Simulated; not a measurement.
# As4ClO6Na, r2SCAN: a self-consistent calculation at fixed positions

Program: an electronic-structure code (development build), plane waves with its own PAW datasets. The cell is a known structure type with other elements put in, at an estimated volume. It was generated, and needn't be a real material.

## Input

Lengths are in Å, energies in eV and positions fractional. Keys for the starting density, mixing and convergence are left out.

```yaml
crystal:
  lattice:
    - [2.529484, 4.381191, 0.0]
    - [-2.529484, 4.381191, 0.0]
    - [0.0, 0.0, 8.627175]
  atoms:
    - { symbol: As, position: [0.3333, 0.3334, 0.208] }
    - { symbol: As, position: [0.6666, 0.6667, 0.208] }
    - { symbol: As, position: [0.3333, 0.3334, 0.792] }
    - { symbol: As, position: [0.6667, 0.6667, 0.792] }
    - { symbol: Cl, position: [0.0, 0.0, 0.0] }
    - { symbol: O, position: [0.5, 0.5, 0.318] }
    - { symbol: O, position: [0.5, 0.0, 0.318] }
    - { symbol: O, position: [0.0, 0.5, 0.318] }
    - { symbol: O, position: [0.0, 0.5, 0.682] }
    - { symbol: O, position: [0.5, 0.0, 0.682] }
    - { symbol: O, position: [0.5, 0.5, 0.682] }
    - { symbol: Na, position: [0.0, 0.0, 0.5] }
kpoints:
  mp_grid: { grid: [4, 4, 2], shift: [0.0, 0.0, 0.5] }
magnetization:
  spin_polarized: false
scf:
  occupations: { method: gaussian, width: 0.0231 }
  lower_state_search: "off"
hamiltonian:
  pseudopotentials: { kind: paw }
  xc: r2scan
basis:
  ecutwfc: 500
```

## Result

- Free energy: -25442.0538 eV per cell, -2120.1711 eV per atom (its zero depends on the PAW datasets)
- Energy extrapolated to zero smearing: -25442.0538 eV per cell
- Valence electrons: 112
- k-points at the start of the run: 10
- Spin: not polarised

Electrons near each atom are the smooth valence density's integral over a sphere (radii in Å: As 1.40, Cl 1.28, O 0.95, Na 1.40). The spheres may overlap, only waves up to 11 Å⁻¹ are summed, and the values aren't ionic charges.

| Atom | Electrons |
|---|---|
| As 1 | 15.61 |
| As 2 | 15.61 |
| As 3 | 15.61 |
| As 4 | 15.61 |
| Cl 5 | 6.18 |
| O 6 | 5.91 |
| O 7 | 5.91 |
| O 8 | 5.91 |
| O 9 | 5.91 |
| O 10 | 5.91 |
| O 11 | 5.91 |
| Na 12 | 8.05 |

Long-wave Fourier components of the smooth valence density, as the integral over the cell of the density times exp(-iG·r), in electrons:

| h k l | d, Å | Re | Im |
|---|---|---|---|
| 0 0 1 | 8.627 | -1.69 | 0.00 |
| 0 1 0 | 4.381 | -21.9 | 0.01 |
| 1 0 0 | 4.381 | -21.9 | 0.00 |
| 1 1 0 | 4.381 | -21.9 | 0.00 |
| 0 0 2 | 4.314 | -48.4 | 0.00 |
| 0 1 1 | 3.906 | -4.35 | 0.00 |
| 0 1 -1 | 3.906 | -4.35 | 0.00 |
| 1 0 1 | 3.906 | -4.35 | 0.00 |
| 1 0 -1 | 3.906 | -4.35 | -0.01 |
| 1 1 1 | 3.906 | -4.35 | 0.00 |
| 1 1 -1 | 3.906 | -4.35 | 0.01 |
| 0 1 2 | 3.074 | 33.5 | -0.01 |
| 0 1 -2 | 3.074 | 33.5 | -0.01 |
| 1 0 2 | 3.074 | 33.5 | 0.01 |

This state isn't known to be the ground state.
